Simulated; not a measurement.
# Ge2Lu2Au2, PBE: a self-consistent calculation at fixed positions

Program: an electronic-structure code (development build), plane waves with its own PAW datasets. The cell is strained, with displaced atoms. It was generated, and needn't be a real material.

## Input

Lengths are in Å, energies in eV and positions fractional. Keys for the starting density, mixing and convergence are left out.

```yaml
crystal:
  lattice:
    - [4.466177, -0.007384, 0.099064]
    - [-2.239483, 3.764379, -0.08841]
    - [0.160987, -0.072954, 7.073035]
  atoms:
    - { symbol: Ge, position: [0.363297, 0.653797, 0.288228] }
    - { symbol: Ge, position: [0.603115, 0.351956, 0.727043] }
    - { symbol: Lu, position: [0.018208, 0.014732, 0.9872] }
    - { symbol: Lu, position: [0.875746, 0.918701, 0.478952] }
    - { symbol: Au, position: [0.375874, 0.709376, 0.716755] }
    - { symbol: Au, position: [0.744995, 0.364119, 0.219097] }
kpoints:
  mp_grid: { grid: [5, 5, 3], shift: [0.0, 0.0, 0.0] }
magnetization:
  spin_polarized: false
scf:
  occupations: { method: fermi_dirac }
  lower_state_search: "off"
hamiltonian:
  pseudopotentials: { kind: paw }
  xc: pbe
basis:
  ecutwfc: 420
```

## Result

- Free energy: -64355.2253 eV per cell, -10725.8709 eV per atom (its zero depends on the PAW datasets)
- Energy extrapolated to zero smearing: -64355.1979 eV per cell
- Valence electrons: 116
- k-points at the start of the run: 38
- Spin: not polarised

Electrons near each atom are the smooth valence density's integral over a sphere (radii in Å: Ge 1.40, Lu 1.40, Au 1.40). The spheres may overlap, only waves up to 11 Å⁻¹ are summed, and the values aren't ionic charges.

| Atom | Electrons |
|---|---|
| Ge 1 | 13.33 |
| Ge 2 | 13.41 |
| Lu 3 | 22.83 |
| Lu 4 | 23.22 |
| Au 5 | 18.23 |
| Au 6 | 18.09 |

Long-wave Fourier components of the smooth valence density, as the integral over the cell of the density times exp(-iG·r), in electrons:

| h k l | d, Å | Re | Im |
|---|---|---|---|
| 0 0 1 | 7.067 | -5.09 | -1.01 |
| 1 -1 0 | 3.842 | 18.0 | 7.00 |
| 1 0 0 | 3.833 | 6.68 | 14.0 |
| 0 1 0 | 3.760 | 10.6 | 10.9 |
| 0 0 2 | 3.533 | -7.30 | -0.60 |
| 1 -1 1 | 3.447 | 1.97 | -5.72 |
| 1 0 1 | 3.410 | 19.6 | -20.1 |
| 0 1 -1 | 3.348 | 7.43 | -19.9 |
| 1 0 -1 | 3.331 | 0.33 | 0.80 |
| 1 -1 -1 | 3.308 | -0.45 | -14.6 |
| 0 1 1 | 3.292 | -0.14 | -11.7 |
| 1 -1 2 | 2.667 | 37.7 | 13.5 |
| 1 0 2 | 2.635 | 48.3 | 14.6 |
| 0 1 -2 | 2.602 | 52.6 | -4.40 |

This state isn't known to be the ground state.
